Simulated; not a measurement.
# CsHgC3, a composed functional: a self-consistent calculation at fixed positions

Program: an electronic-structure code (development build), plane waves with its own PAW datasets. The cell is a known structure type with other elements put in, then strained and with its atoms displaced. It was generated, and needn't be a real material.

## Input

Lengths are in Å, energies in eV and positions fractional. Keys for the starting density, mixing and convergence are left out.

```yaml
crystal:
  lattice:
    - [4.33423, 0.117908, 0.206971]
    - [0.117908, 4.323255, 0.071188]
    - [0.206971, 0.071188, 4.381818]
  atoms:
    - { symbol: Cs, position: [0.92151, 0.066186, 0.00288] }
    - { symbol: Hg, position: [0.463621, 0.473956, 0.520677] }
    - { symbol: C, position: [0.02115, 0.507206, 0.486735] }
    - { symbol: C, position: [0.524574, 0.989406, 0.465273] }
    - { symbol: C, position: [0.475795, 0.480978, 0.997062] }
kpoints:
  mp_grid: { grid: [4, 4, 4], shift: [0.5, 0.5, 0.5] }
magnetization:
  spin_polarized: false
scf:
  occupations: { method: fermi_dirac, width: 0.0342 }
  lower_state_search: "off"
hamiltonian:
  pseudopotentials: { kind: paw }
  xc: { exchange: { pbe: 0.47, rpbe: 0.53 }, correlation: pbesol }
basis:
  ecutwfc: 420
```

## Result

- Free energy: -20263.5583 eV per cell, -4052.7117 eV per atom (its zero depends on the PAW datasets)
- Energy extrapolated to zero smearing: -20263.5471 eV per cell
- Valence electrons: 41
- k-points at the start of the run: 32
- Spin: not polarised

Electrons near each atom are the smooth valence density's integral over a sphere (radii in Å: Cs 1.40, Hg 1.40, C 1.06). The spheres may overlap, only waves up to 11 Å⁻¹ are summed, and the values aren't ionic charges.

| Atom | Electrons |
|---|---|
| Cs 1 | 6.79 |
| Hg 2 | 19.20 |
| C 3 | 3.46 |
| C 4 | 3.38 |
| C 5 | 3.39 |

Long-wave Fourier components of the smooth valence density, as its integral over the cell times exp(-iG·r), in electrons:

| h k l | d, Å | Re | Im |
|---|---|---|---|
| 0 0 1 | 4.365 | -13.3 | 1.04 |
| 0 1 0 | 4.317 | -13.7 | -4.61 |
| 1 0 0 | 4.315 | -13.6 | -1.45 |
| 1 0 1 | 3.223 | 13.6 | 2.68 |
| 1 1 0 | 3.135 | 12.6 | 6.42 |
| 0 1 1 | 3.115 | 13.4 | -1.82 |
| 0 1 -1 | 3.026 | 12.4 | 2.27 |
| 1 -1 0 | 2.975 | 11.9 | 3.85 |
| 1 0 -1 | 2.935 | 11.6 | 4.97 |
| 1 1 1 | 2.661 | -2.89 | -2.15 |
| 1 -1 1 | 2.511 | -3.96 | 2.19 |
| 1 1 -1 | 2.446 | -2.20 | -5.51 |
| 1 -1 -1 | 2.409 | -3.99 | -1.72 |
| 0 0 2 | 2.183 | 13.5 | -1.46 |

This state isn't known to be the ground state.
